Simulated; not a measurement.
# RbMnO3, revPBE0: a self-consistent calculation at fixed positions

Program: an electronic-structure code (development build), plane waves with its own PAW datasets. The cell is a known structure type with other elements put in, at an estimated volume. It was generated, and needn't be a real material.

## Input

Lengths are in Å, energies in eV and positions fractional. Keys for the starting density, mixing and convergence are left out.

```yaml
crystal:
  lattice:
    - [3.931428, 0.0, 0.0]
    - [0.0, 3.931428, 0.0]
    - [0.0, 0.0, 4.231977]
  atoms:
    - { symbol: Rb, position: [0.0, 0.0, 0.0] }
    - { symbol: Mn, position: [0.5, 0.5, 0.5251], spin: 4.5 }
    - { symbol: O, position: [0.5, 0.5, 0.9509] }
    - { symbol: O, position: [0.5, 0.0, 0.4742] }
    - { symbol: O, position: [0.0, 0.5, 0.4742] }
kpoints:
  mp_grid: { grid: [5, 5, 4], shift: [0, 0, 0] }
magnetization:
  spin_polarized: true
scf:
  occupations: { method: fermi_dirac }
hamiltonian:
  pseudopotentials: { kind: paw }
  xc: revpbe0
basis:
  ecutwfc: 420
```

## Result

- Free energy: -8875.9826 eV per cell, -1775.1965 eV per atom (its zero depends on the PAW datasets)
- Energy extrapolated to zero smearing: -8875.9806 eV per cell
- Valence electrons: 42
- k-points at the start of the run: 18
- Spin: collinear
- Total spin moment of the cell: about 4.0 μB

Electrons near each atom are the smooth valence density's integral over a sphere (radii in Å: Rb 1.40, Mn 1.40, O 0.95). The spheres may overlap, only waves up to 11 Å⁻¹ are summed, and the values aren't ionic charges. The spin moments are the program's own, from other spheres that don't overlap.

| Atom | Electrons | Spin moment, μB |
|---|---|---|
| Rb 1 | 7.57 | 0.01 |
| Mn 2 | 15.05 | 2.46 |
| O 3 | 5.64 | 0.01 |
| O 4 | 5.55 | 0.51 |
| O 5 | 5.55 | 0.51 |

Long-wave Fourier components of the smooth valence density, as its integral over the cell times exp(-iG·r), in electrons:

| h k l | d, Å | Re | Im |
|---|---|---|---|
| 0 0 1 | 4.232 | -10.9 | 1.87 |
| 0 1 0 | 3.931 | -11.2 | 0.00 |
| 1 0 0 | 3.931 | -11.2 | 0.00 |
| 0 1 1 | 2.880 | 9.57 | -2.95 |
| 0 1 -1 | 2.880 | 9.57 | 2.95 |
| 1 0 1 | 2.880 | 9.57 | -2.95 |
| 1 0 -1 | 2.880 | 9.57 | 2.95 |
| 1 1 0 | 2.780 | 9.19 | 0.00 |
| 1 -1 0 | 2.780 | 9.19 | 0.00 |
| 1 1 1 | 2.324 | 4.81 | 3.66 |
| 1 1 -1 | 2.324 | 4.81 | -3.66 |
| 1 -1 1 | 2.324 | 4.81 | 3.66 |
| 1 -1 -1 | 2.324 | 4.81 | -3.66 |
| 0 0 2 | 2.116 | 18.2 | 1.51 |

This state isn't known to be the ground state.
